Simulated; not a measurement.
# PdRb2Cl6, r2SCAN: a self-consistent calculation at fixed positions

Program: an electronic-structure code (development build), plane waves with its own PAW datasets. The cell is strained, with displaced atoms. It was generated, and needn't be a real material.

## Input

Lengths are in Å, energies in eV and positions fractional. Keys for the starting density, mixing and convergence are left out.

```yaml
crystal:
  lattice:
    - [-0.039425, 4.928913, 4.952153]
    - [4.947242, 0.024066, 4.888663]
    - [4.851748, 4.769928, 0.11956]
  atoms:
    - { symbol: Pd, position: [0.015072, 0.015132, 0.984101] }
    - { symbol: Rb, position: [0.213595, 0.265478, 0.300284] }
    - { symbol: Rb, position: [0.730182, 0.76998, 0.745617] }
    - { symbol: Cl, position: [0.779047, 0.254734, 0.224525] }
    - { symbol: Cl, position: [0.216036, 0.764174, 0.25605] }
    - { symbol: Cl, position: [0.252462, 0.758795, 0.737322] }
    - { symbol: Cl, position: [0.732706, 0.216607, 0.79537] }
    - { symbol: Cl, position: [0.220769, 0.249518, 0.740687] }
    - { symbol: Cl, position: [0.786378, 0.774047, 0.221123] }
kpoints:
  mp_grid: { grid: [3, 3, 4], shift: [0.0, 0.5, 0.5] }
magnetization:
  spin_polarized: false
scf:
  occupations: { method: cold, width: 0.0397 }
  lower_state_search: "off"
hamiltonian:
  pseudopotentials: { kind: paw }
  xc: r2scan
basis:
  ecutwfc: 500
```

## Result

- Free energy: -20054.7868 eV per cell, -2228.3096 eV per atom (its zero depends on the PAW datasets)
- Energy extrapolated to zero smearing: -20054.7868 eV per cell
- Valence electrons: 78
- k-points at the start of the run: 18
- Spin: not polarised

Electrons near each atom are the smooth valence density's integral over a sphere (radii in Å: Pd 1.40, Rb 1.40, Cl 1.28). The spheres may overlap, only waves up to 11 Å⁻¹ are summed, and the values aren't ionic charges.

| Atom | Electrons |
|---|---|
| Pd 1 | 17.62 |
| Rb 2 | 7.48 |
| Rb 3 | 7.46 |
| Cl 4 | 6.19 |
| Cl 5 | 6.24 |
| Cl 6 | 6.16 |
| Cl 7 | 6.22 |
| Cl 8 | 6.37 |
| Cl 9 | 6.26 |

Long-wave Fourier components of the smooth valence density, as the integral over the cell of the density times exp(-iG·r), in electrons:

| h k l | d, Å | Re | Im |
|---|---|---|---|
| 1 0 0 | 5.727 | 20.2 | -1.39 |
| 1 1 1 | 5.665 | 19.5 | -1.35 |
| 0 1 0 | 5.626 | 18.4 | -1.42 |
| 0 0 1 | 5.481 | 15.6 | 1.77 |
| 0 1 1 | 4.918 | 13.4 | 1.85 |
| 1 1 0 | 4.858 | 12.6 | -1.80 |
| 1 0 1 | 4.833 | 12.8 | 0.92 |
| 1 -1 0 | 3.496 | 13.8 | 2.89 |
| 2 1 1 | 3.493 | 14.6 | -4.24 |
| 1 2 1 | 3.477 | 13.8 | -2.28 |
| 1 0 -1 | 3.435 | 13.1 | 6.06 |
| 1 1 2 | 3.400 | 13.2 | -0.78 |
| 0 1 -1 | 3.363 | 13.8 | -3.55 |
| 1 -1 -1 | 2.981 | 10.7 | -1.62 |

This state isn't known to be the ground state.
